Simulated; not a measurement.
# TiSm, PBE +U with spin-orbit coupling: a self-consistent calculation at fixed positions

Program: an electronic-structure code (development build), plane waves with its own PAW datasets. The cell is a known structure type with other elements put in, at an estimated volume. It was generated, and needn't be a real material.

## Input

Lengths are in Å, energies in eV and positions fractional. Keys for the starting density, mixing and convergence are left out.

```yaml
crystal:
  lattice:
    - [3.496412, 0.0, 0.0]
    - [0.0, 3.496412, 0.0]
    - [0.0, 0.0, 3.496412]
  atoms:
    - { symbol: Ti, position: [0.5, 0.5, 0.5] }
    - { symbol: Sm, position: [0.0, 0.0, 0.0] }
kpoints:
  mp_grid: { grid: [5, 5, 5], shift: [0.0, 0.0, 0.0] }
magnetization:
  noncollinear: true
  spin_orbit: true
scf:
  occupations: { method: gaussian, width: 0.2296 }
hamiltonian:
  pseudopotentials: { kind: paw_fr }
  xc: pbe
  hubbard:
    projectors: all-electron-ortho-atomic
    sites: [{ species: Ti, l: d, u: 2.22, j: 0.38 }]
basis:
  ecutwfc: 420
```

## Result

- Free energy: -10746.7176 eV per cell, -5373.3588 eV per atom (its zero depends on the PAW datasets)
- Energy extrapolated to zero smearing: -10746.5484 eV per cell
- Valence electrons: 28
- k-points at the start of the run: 10
- Spin: spinor wavefunctions, with every site's spin moment under 0.01 μB

Electrons near each atom are the smooth valence density's integral over a sphere (radii in Å: Ti 1.40, Sm 1.40). The spheres may overlap, only waves up to 11 Å⁻¹ are summed, and the values aren't ionic charges.

| Atom | Electrons |
|---|---|
| Ti 1 | 10.83 |
| Sm 2 | 13.99 |

Eigenvalues of the Hubbard occupation matrices (spin and orbital together):

- Ti 1 3d: 0.22 0.22 0.22 0.22 0.24 0.24 0.34 0.34 0.34 0.34

Long-wave Fourier components of the smooth valence density, as its integral over the cell times exp(-iG·r), in electrons:

| h k l | d, Å | Re | Im |
|---|---|---|---|
| 0 0 1 | 3.496 | 1.81 | 0.00 |
| 0 1 0 | 3.496 | 1.81 | 0.00 |
| 1 0 0 | 3.496 | 1.81 | 0.00 |
| 0 1 1 | 2.472 | 13.0 | 0.00 |
| 0 1 -1 | 2.472 | 13.0 | 0.00 |
| 1 0 1 | 2.472 | 13.0 | 0.00 |
| 1 0 -1 | 2.472 | 13.0 | 0.00 |
| 1 1 0 | 2.472 | 13.0 | 0.00 |
| 1 -1 0 | 2.472 | 13.0 | 0.00 |
| 1 1 1 | 2.019 | 0.34 | 0.00 |
| 1 1 -1 | 2.019 | 0.34 | 0.00 |
| 1 -1 1 | 2.019 | 0.34 | 0.00 |
| 1 -1 -1 | 2.019 | 0.34 | 0.00 |
| 0 0 2 | 1.748 | 7.91 | 0.00 |

A later search on this cell and these settings reached a lower state, so the state above isn't the ground state. An open f shell has many self-consistent states, and a run often ends in a higher one.
